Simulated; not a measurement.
# AgGd2In2, PBEsol: a self-consistent calculation at fixed positions

Program: an electronic-structure code (development build), plane waves with its own PAW datasets. The system is an isolated atom, molecule or cluster in a periodic box.

## Input

Lengths are in Å, energies in eV and positions fractional. Keys for the starting density, mixing and convergence are left out.

```yaml
crystal:
  lattice:
    - [12.852929, 0.0, 0.0]
    - [0.0, 10.693305, 0.0]
    - [0.0, 0.0, 10.913569]
  atoms:
    - { symbol: Ag, position: [0.492500289, 0.485480885, 0.369304171] }
    - { symbol: Gd, position: [0.330371343, 0.629763039, 0.532827467], spin: 7 }
    - { symbol: In, position: [0.308027602, 0.416341482, 0.362764645] }
    - { symbol: In, position: [0.525162397, 0.511676759, 0.637235355] }
    - { symbol: Gd, position: [0.691972398, 0.370236961, 0.533892234], spin: 7 }
kpoints:
  mp_grid: { grid: [1, 1, 1], shift: [0.0, 0.0, 0.0] }
magnetization:
  spin_polarized: true
scf:
  occupations: { method: gaussian, width: 0.1362 }
hamiltonian:
  pseudopotentials: { kind: paw }
  xc: pbesol
basis:
  ecutwfc: 420
```

## Result

- Free energy: -37020.1894 eV per cell, -7404.0379 eV per atom (its zero depends on the PAW datasets)
- Energy extrapolated to zero smearing: -37020.1303 eV per cell
- Valence electrons: 81
- k-points at the start of the run: 1
- Spin: collinear
- Total spin moment of the cell: about 16.9 μB

Electrons near each atom are the smooth valence density's integral over a sphere (radii in Å: Ag 1.40, Gd 1.40, In 1.40). The spheres may overlap, only waves up to 11 Å⁻¹ are summed, and the values aren't ionic charges. The spin moments are the program's own, from other spheres that don't overlap.

| Atom | Electrons | Spin moment, μB |
|---|---|---|
| Ag 1 | 18.06 | 0.03 |
| Gd 2 | 15.74 | 7.12 |
| In 3 | 11.47 | 0.10 |
| In 4 | 11.48 | 0.13 |
| Gd 5 | 15.69 | 6.92 |

Long-wave Fourier components of the smooth valence density, as its integral over the cell times exp(-iG·r), in electrons:

| h k l | d, Å | Re | Im |
|---|---|---|---|
| 1 0 0 | 12.853 | -50.1 | -9.63 |
| 0 0 1 | 10.914 | -61.7 | -6.46 |
| 0 1 0 | 10.693 | -64.7 | -7.03 |
| 1 0 1 | 8.319 | 25.3 | 10.2 |
| 1 0 -1 | 8.319 | 47.1 | 1.29 |
| 1 1 0 | 8.220 | 58.2 | 9.38 |
| 1 -1 0 | 8.220 | 27.5 | 6.61 |
| 0 1 1 | 7.638 | 41.8 | 11.5 |
| 0 1 -1 | 7.638 | 54.2 | -2.77 |
| 1 1 1 | 6.566 | -33.6 | -1.91 |
| 1 1 -1 | 6.566 | -59.1 | -8.66 |
| 1 -1 1 | 6.566 | -8.53 | -17.4 |
| 1 -1 -1 | 6.566 | -19.7 | 8.61 |
| 2 0 0 | 6.426 | 0.19 | 8.36 |

This state isn't known to be the ground state.
